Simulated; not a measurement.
# Sr4Fe2F2O6, PBEsol: a self-consistent calculation at fixed positions

Program: an electronic-structure code (development build), plane waves with its own PAW datasets. The cell is disordered. It was generated, and needn't be a real material.

## Input

Lengths are in Å, energies in eV and positions fractional. Keys for the starting density, mixing and convergence are left out.

```yaml
crystal:
  lattice:
    - [4.873124, -0.412356, 0.64354]
    - [-0.362159, 6.055454, 0.638335]
    - [0.194153, -0.026234, 7.448946]
  atoms:
    - { symbol: Sr, position: [0.407952, 0.923277, 0.682372] }
    - { symbol: Sr, position: [0.533577, 0.132973, 0.068705] }
    - { symbol: Sr, position: [0.974299, 0.306493, 0.658687] }
    - { symbol: Sr, position: [0.803727, 0.676765, 0.94913] }
    - { symbol: Fe, position: [0.26655, 0.748054, 0.344376] }
    - { symbol: Fe, position: [0.609971, 0.462276, 0.332516] }
    - { symbol: F, position: [0.003811, 0.07784, 0.135989] }
    - { symbol: F, position: [0.262358, 0.68584, 0.054576] }
    - { symbol: O, position: [0.364445, 0.460705, 0.863197] }
    - { symbol: O, position: [0.814558, 0.822494, 0.307093] }
    - { symbol: O, position: [0.044329, 0.428203, 0.313746] }
    - { symbol: O, position: [0.232395, 0.088568, 0.391285] }
    - { symbol: O, position: [0.531217, 0.541948, 0.612237] }
    - { symbol: O, position: [0.179062, 0.405572, 0.086438] }
kpoints:
  mp_grid: { grid: [4, 3, 3], shift: [0.0, 0.0, 0.0] }
magnetization:
  spin_polarized: false
scf:
  occupations: { method: fermi_dirac }
  lower_state_search: "off"
hamiltonian:
  pseudopotentials: { kind: paw }
  xc: pbesol
basis:
  ecutwfc: 420
```

## Result

- Free energy: -27818.3014 eV per cell, -1987.0215 eV per atom (its zero depends on the PAW datasets)
- Energy extrapolated to zero smearing: -27818.0334 eV per cell
- Valence electrons: 122
- k-points at the start of the run: 19
- Spin: not polarised

Electrons near each atom are the smooth valence density's integral over a sphere (radii in Å: Sr 1.40, Fe 1.40, F 0.96, O 0.95). The spheres may overlap, only waves up to 11 Å⁻¹ are summed, and the values aren't ionic charges.

| Atom | Electrons |
|---|---|
| Sr 1 | 8.10 |
| Sr 2 | 8.15 |
| Sr 3 | 8.05 |
| Sr 4 | 8.11 |
| Fe 5 | 15.27 |
| Fe 6 | 15.28 |
| F 7 | 6.60 |
| F 8 | 6.69 |
| O 9 | 5.48 |
| O 10 | 5.33 |
| O 11 | 5.44 |
| O 12 | 5.44 |
| O 13 | 5.44 |
| O 14 | 5.41 |

Long-wave Fourier components of the smooth valence density, as its integral over the cell times exp(-iG·r), in electrons:

| h k l | d, Å | Re | Im |
|---|---|---|---|
| 0 0 1 | 7.305 | -2.01 | -28.2 |
| 0 1 0 | 6.004 | -18.2 | 8.19 |
| 0 1 1 | 4.944 | 8.34 | 1.01 |
| 1 0 0 | 4.820 | -8.37 | -15.7 |
| 0 1 -1 | 4.383 | -3.22 | -5.33 |
| 1 0 1 | 4.383 | -0.06 | -3.76 |
| 1 -1 0 | 4.059 | -0.06 | 1.21 |
| 1 0 -1 | 3.739 | 9.75 | 5.11 |
| 0 0 2 | 3.652 | -8.80 | 9.71 |
| 1 -1 1 | 3.645 | -5.57 | 6.48 |
| 1 1 0 | 3.516 | 14.6 | -10.7 |
| 1 -1 -1 | 3.458 | 9.21 | 6.43 |
| 1 1 1 | 3.444 | -7.54 | 6.50 |
| 0 1 2 | 3.305 | -12.9 | -13.9 |

This state isn't known to be the ground state.
